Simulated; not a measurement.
# Sn2Lu2Pd4, PBE: a self-consistent calculation at fixed positions

Program: an electronic-structure code (development build), plane waves with its own PAW datasets. The cell is strained, with displaced atoms. It was generated, and needn't be a real material.

## Input

Lengths are in Å, energies in eV and positions fractional. Keys for the starting density, mixing and convergence are left out.

```yaml
crystal:
  lattice:
    - [-6.73934, 3.42873, 3.315399]
    - [3.396949, -0.126224, 3.496182]
    - [3.25485, 3.183216, 0.015874]
  atoms:
    - { symbol: Sn, position: [0.242502, 0.743296, 0.755273] }
    - { symbol: Sn, position: [0.75619, 0.250657, 0.256368] }
    - { symbol: Lu, position: [0.997874, 0.990877, 0.006555] }
    - { symbol: Lu, position: [0.497513, 0.502059, 0.512245] }
    - { symbol: Pd, position: [0.125146, 0.376543, 0.376193] }
    - { symbol: Pd, position: [0.620129, 0.875572, 0.878584] }
    - { symbol: Pd, position: [0.374609, 0.132676, 0.114222] }
    - { symbol: Pd, position: [0.875393, 0.617718, 0.633957] }
kpoints:
  mp_grid: { grid: [3, 4, 5], shift: [0.5, 0.5, 0.5] }
magnetization:
  spin_polarized: false
scf:
  occupations: { method: fermi_dirac }
  lower_state_search: "off"
hamiltonian:
  pseudopotentials: { kind: paw }
  xc: pbe
basis:
  ecutwfc: 420
```

## Result

- Free energy: -69411.4189 eV per cell, -8676.4274 eV per atom (its zero depends on the PAW datasets)
- Energy extrapolated to zero smearing: -69411.3614 eV per cell
- Valence electrons: 150
- k-points at the start of the run: 30
- Spin: not polarised

Electrons near each atom are the smooth valence density's integral over a sphere (radii in Å: Sn 1.40, Lu 1.40, Pd 1.40). The spheres may overlap, only waves up to 11 Å⁻¹ are summed, and the values aren't ionic charges.

| Atom | Electrons |
|---|---|
| Sn 1 | 12.32 |
| Sn 2 | 12.31 |
| Lu 3 | 22.96 |
| Lu 4 | 22.96 |
| Pd 5 | 17.36 |
| Pd 6 | 17.33 |
| Pd 7 | 17.33 |
| Pd 8 | 17.37 |

Long-wave Fourier components of the smooth valence density, as its integral over the cell times exp(-iG·r), in electrons:

| h k l | d, Å | Re | Im |
|---|---|---|---|
| 1 0 0 | 7.768 | 0.78 | -0.49 |
| 0 1 0 | 4.202 | -1.52 | 0.52 |
| 1 -1 0 | 4.010 | 18.9 | 0.02 |
| 1 -1 -1 | 3.995 | -0.88 | -2.01 |
| 0 0 1 | 3.922 | 1.33 | 1.78 |
| 2 0 0 | 3.884 | 20.2 | 1.00 |
| 0 1 1 | 3.809 | 19.9 | -1.09 |
| 1 0 -1 | 3.787 | 18.2 | 2.09 |
| 1 1 0 | 3.446 | 3.60 | 1.61 |
| 2 -1 -1 | 3.343 | 3.55 | 1.68 |
| 1 0 1 | 3.272 | 3.66 | -2.32 |
| 2 -1 0 | 3.148 | -1.45 | -2.67 |
| 2 0 -1 | 3.049 | 0.36 | -0.44 |
| 1 1 1 | 3.038 | -1.21 | 1.32 |

This state isn't known to be the ground state.
